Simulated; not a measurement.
# Ti4O6, PBE: a self-consistent calculation at fixed positions

Program: an electronic-structure code (development build), plane waves with its own PAW datasets. The cell is strained, with displaced atoms. It was generated, and needn't be a real material.

## Input

Lengths are in Å, energies in eV and positions fractional. Keys for the starting density, mixing and convergence are left out.

```yaml
crystal:
  lattice:
    - [5.26124747, -0.02849274, -0.05781114]
    - [2.85471255, 4.52391807, -0.11264621]
    - [2.8248643, 1.5139802, 4.1149168]
  atoms:
    - { symbol: Ti, position: [0.12658663, 0.08009909, 0.10004678] }
    - { symbol: Ti, position: [0.4163915, 0.38752139, 0.39690032] }
    - { symbol: Ti, position: [0.90878076, 0.91123714, 0.89239231] }
    - { symbol: Ti, position: [0.6083679, 0.6052888, 0.58741751] }
    - { symbol: O, position: [0.71408762, 0.79759134, 0.24668575] }
    - { symbol: O, position: [0.24648212, 0.69131904, 0.82898347] }
    - { symbol: O, position: [0.8248801, 0.24764832, 0.70794226] }
    - { symbol: O, position: [0.31436215, 0.20285287, 0.74437211] }
    - { symbol: O, position: [0.77438887, 0.29263597, 0.20252353] }
    - { symbol: O, position: [0.19426463, 0.74623171, 0.30539547] }
kpoints:
  mp_grid: { grid: [4, 4, 4], shift: [0.0, 0.0, 0.0] }
magnetization:
  spin_polarized: false
scf:
  occupations: { method: fermi_dirac }
  lower_state_search: "off"
hamiltonian:
  pseudopotentials: { kind: paw }
  xc: pbe
basis:
  ecutwfc: 420
```

## Result

- Free energy: -13384.6772 eV per cell, -1338.4677 eV per atom (its zero depends on the PAW datasets)
- Energy extrapolated to zero smearing: -13384.6489 eV per cell
- Valence electrons: 84
- k-points at the start of the run: 36
- Spin: not polarised

Electrons near each atom are the smooth valence density's integral over a sphere (radii in Å: Ti 1.40, O 0.95). The spheres may overlap, only waves up to 11 Å⁻¹ are summed, and the values aren't ionic charges.

| Atom | Electrons |
|---|---|
| Ti 1 | 15.89 |
| Ti 2 | 15.56 |
| Ti 3 | 16.25 |
| Ti 4 | 15.24 |
| O 5 | 6.50 |
| O 6 | 6.36 |
| O 7 | 6.39 |
| O 8 | 6.47 |
| O 9 | 6.38 |
| O 10 | 6.37 |

Long-wave Fourier components of the smooth valence density, as its integral over the cell times exp(-iG·r), in electrons:

| h k l | d, Å | Re | Im |
|---|---|---|---|
| 1 1 1 | 4.362 | 1.25 | 0.20 |
| 0 1 0 | 4.287 | 1.34 | -0.07 |
| 1 0 0 | 4.175 | 0.97 | -0.42 |
| 0 0 1 | 4.172 | 0.26 | -0.65 |
| 1 1 0 | 3.711 | 19.2 | -0.35 |
| 1 0 1 | 3.673 | 19.1 | -1.64 |
| 0 1 1 | 3.650 | 20.3 | 1.19 |
| 1 2 1 | 2.674 | -28.6 | 0.64 |
| 2 1 1 | 2.628 | -27.9 | 3.48 |
| 1 1 2 | 2.605 | -28.1 | 2.31 |
| 0 1 -1 | 2.594 | 16.8 | 0.39 |
| 1 -1 0 | 2.574 | 17.2 | -2.17 |
| 1 0 -1 | 2.536 | 17.1 | -2.82 |
| 2 2 1 | 2.277 | 0.96 | 0.84 |

This state isn't known to be the ground state.
